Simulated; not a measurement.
# Ba3In2O5Br2, a composed functional: a self-consistent calculation at fixed positions

Program: an electronic-structure code (development build), plane waves with its own PAW datasets. The cell is a crystal's, with a point defect. It was generated, and needn't be a real material.

## Input

Lengths are in Å, energies in eV and positions fractional. Keys for the starting density, mixing and convergence are left out.

```yaml
crystal:
  lattice:
    - [-0.021251, 4.478231, -0.10199]
    - [4.28335, -0.021251, 0.002546]
    - [2.123313, 2.538387, -13.252428]
  atoms:
    - { symbol: Ba, position: [0.500172, 0.502393, 0.999539] }
    - { symbol: Ba, position: [0.344368, 0.351271, 0.311517] }
    - { symbol: Ba, position: [0.647972, 0.658211, 0.691629] }
    - { symbol: In, position: [0.079924, 0.064724, 0.837259] }
    - { symbol: In, position: [0.926649, 0.932664, 0.153423] }
    - { symbol: O, position: [0.192743, 0.202846, 0.593898] }
    - { symbol: Br, position: [0.794378, 0.788773, 0.404951] }
    - { symbol: O, position: [0.57523, 0.0881, 0.815675] }
    - { symbol: Br, position: [0.100665, 0.592286, 0.819462] }
    - { symbol: O, position: [0.413886, 0.91421, 0.179288] }
    - { symbol: O, position: [0.908264, 0.407786, 0.175156] }
    - { symbol: O, position: [0.004644, 0.003456, 0.002633] }
kpoints:
  mp_grid: { grid: [4, 4, 2], shift: [0.5, 0.0, 0.5] }
magnetization:
  spin_polarized: false
scf:
  occupations: { method: fermi_dirac, width: 0.0902 }
  lower_state_search: "off"
hamiltonian:
  pseudopotentials: { kind: paw }
  xc: { exchange: r2scan, correlation: pbesol }
basis:
  ecutwfc: 500
```

## Result

- Free energy: -37618.4013 eV per cell, -3134.8668 eV per atom (its zero depends on the PAW datasets)
- Energy extrapolated to zero smearing: -37618.3727 eV per cell
- Valence electrons: 100
- k-points at the start of the run: 16
- Spin: not polarised

Electrons near each atom are the smooth valence density's integral over a sphere (radii in Å: Ba 1.40, In 1.40, O 0.95, Br 1.40). The spheres may overlap, only waves up to 11 Å⁻¹ are summed, and the values aren't ionic charges.

| Atom | Electrons |
|---|---|
| Ba 1 | 7.31 |
| Ba 2 | 7.34 |
| Ba 3 | 7.43 |
| In 4 | 12.13 |
| In 5 | 11.58 |
| O 6 | 5.38 |
| Br 7 | 6.15 |
| O 8 | 5.68 |
| Br 9 | 7.00 |
| O 10 | 5.64 |
| O 11 | 5.67 |
| O 12 | 5.72 |

Long-wave Fourier components of the smooth valence density, as its integral over the cell times exp(-iG·r), in electrons:

| h k l | d, Å | Re | Im |
|---|---|---|---|
| 0 0 1 | 13.192 | 21.9 | 0.70 |
| 0 0 2 | 6.596 | -17.1 | -1.08 |
| 1 0 1 | 4.446 | 13.0 | -0.26 |
| 0 0 3 | 4.397 | -15.6 | -2.19 |
| 1 0 0 | 4.378 | 12.2 | -1.40 |
| 0 1 0 | 4.228 | 14.6 | -1.11 |
| 0 1 1 | 4.227 | 13.2 | 2.11 |
| 1 0 2 | 4.065 | 5.77 | -2.10 |
| 1 0 -1 | 3.916 | 3.63 | 1.73 |
| 0 1 -1 | 3.852 | 5.56 | -0.83 |
| 0 1 2 | 3.849 | 1.44 | -0.47 |
| 1 0 3 | 3.493 | -3.70 | -0.65 |
| 1 0 -2 | 3.337 | -3.20 | 2.15 |
| 0 1 -2 | 3.327 | -5.38 | 0.39 |

This state isn't known to be the ground state.
